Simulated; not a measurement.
# N2Nb2Cr2, a composed functional: a self-consistent calculation at fixed positions

Program: an electronic-structure code (development build), plane waves with its own PAW datasets. The cell is strained, with displaced atoms. It was generated, and needn't be a real material.

## Input

Lengths are in Å, energies in eV and positions fractional. Keys for the starting density, mixing and convergence are left out.

```yaml
crystal:
  lattice:
    - [3.047043, 0.011753, 0.090348]
    - [0.011753, 3.01959, -0.012835]
    - [0.219876, -0.031236, 7.317715]
  atoms:
    - { symbol: "N", position: [0.962988, 0.430906, 0.314745] }
    - { symbol: "N", position: [0.534692, 0.018875, 0.656054] }
    - { symbol: Nb, position: [0.983036, 0.481676, 0.667691] }
    - { symbol: Nb, position: [0.46402, 0.005674, 0.327637] }
    - { symbol: Cr, position: [0.019728, 0.559708, 0.079691] }
    - { symbol: Cr, position: [0.509395, 0.98992, 0.895646] }
kpoints:
  mp_grid: { grid: [4, 4, 2], shift: [0, 0, 0] }
magnetization:
  spin_polarized: false
scf:
  occupations: { method: gaussian, width: 0.0116 }
hamiltonian:
  pseudopotentials: { kind: paw }
  xc:
    exchange: pbe
    correlation: pbe
    exx: { coeff: 0.248, omega: 0.202 }
basis:
  ecutwfc: 420
```

## Result

The hybrid ran on the mesh above. Its free energy and density were then corrected to a 6×6×3 mesh, by adding the change that a PBE run showed between the two meshes.

- Free energy: -16630.4177 eV per cell, -2771.7363 eV per atom (its zero depends on the PAW datasets)
- Valence electrons: 64
- k-points at the start of the run: 20
- Spin: not polarised

Electrons near each atom are the smooth valence density's integral over a sphere (radii in Å: N 1.02, Nb 1.40, Cr 1.40). The spheres may overlap, only waves up to 11 Å⁻¹ are summed, and the values aren't ionic charges.

| Atom | Electrons |
|---|---|
| N 1 | 5.30 |
| N 2 | 5.32 |
| Nb 3 | 11.86 |
| Nb 4 | 11.84 |
| Cr 5 | 14.26 |
| Cr 6 | 14.39 |

Long-wave Fourier components of the smooth valence density, as the integral over the cell of the density times exp(-iG·r), in electrons:

| h k l | d, Å | Re | Im |
|---|---|---|---|
| 0 0 1 | 7.308 | 6.27 | 1.11 |
| 0 0 2 | 3.654 | -4.48 | 0.31 |
| 1 0 0 | 3.043 | 0.06 | 0.15 |
| 0 1 0 | 3.019 | 0.98 | 1.18 |
| 1 0 1 | 2.871 | -1.67 | -5.24 |
| 0 1 -1 | 2.799 | -1.42 | 0.79 |
| 0 1 1 | 2.782 | 0.03 | 8.33 |
| 1 0 -1 | 2.751 | 3.54 | 3.44 |
| 0 0 3 | 2.436 | 13.0 | 1.34 |
| 1 0 2 | 2.410 | 1.79 | -18.9 |
| 0 1 -2 | 2.338 | -3.61 | -14.4 |
| 0 1 2 | 2.317 | 0.61 | 20.0 |
| 1 0 -2 | 2.272 | 1.32 | 16.2 |
| 1 1 0 | 2.152 | -25.6 | 0.93 |

This state isn't known to be the ground state. Spin polarisation was switched off, and a magnetic state may lie much lower.
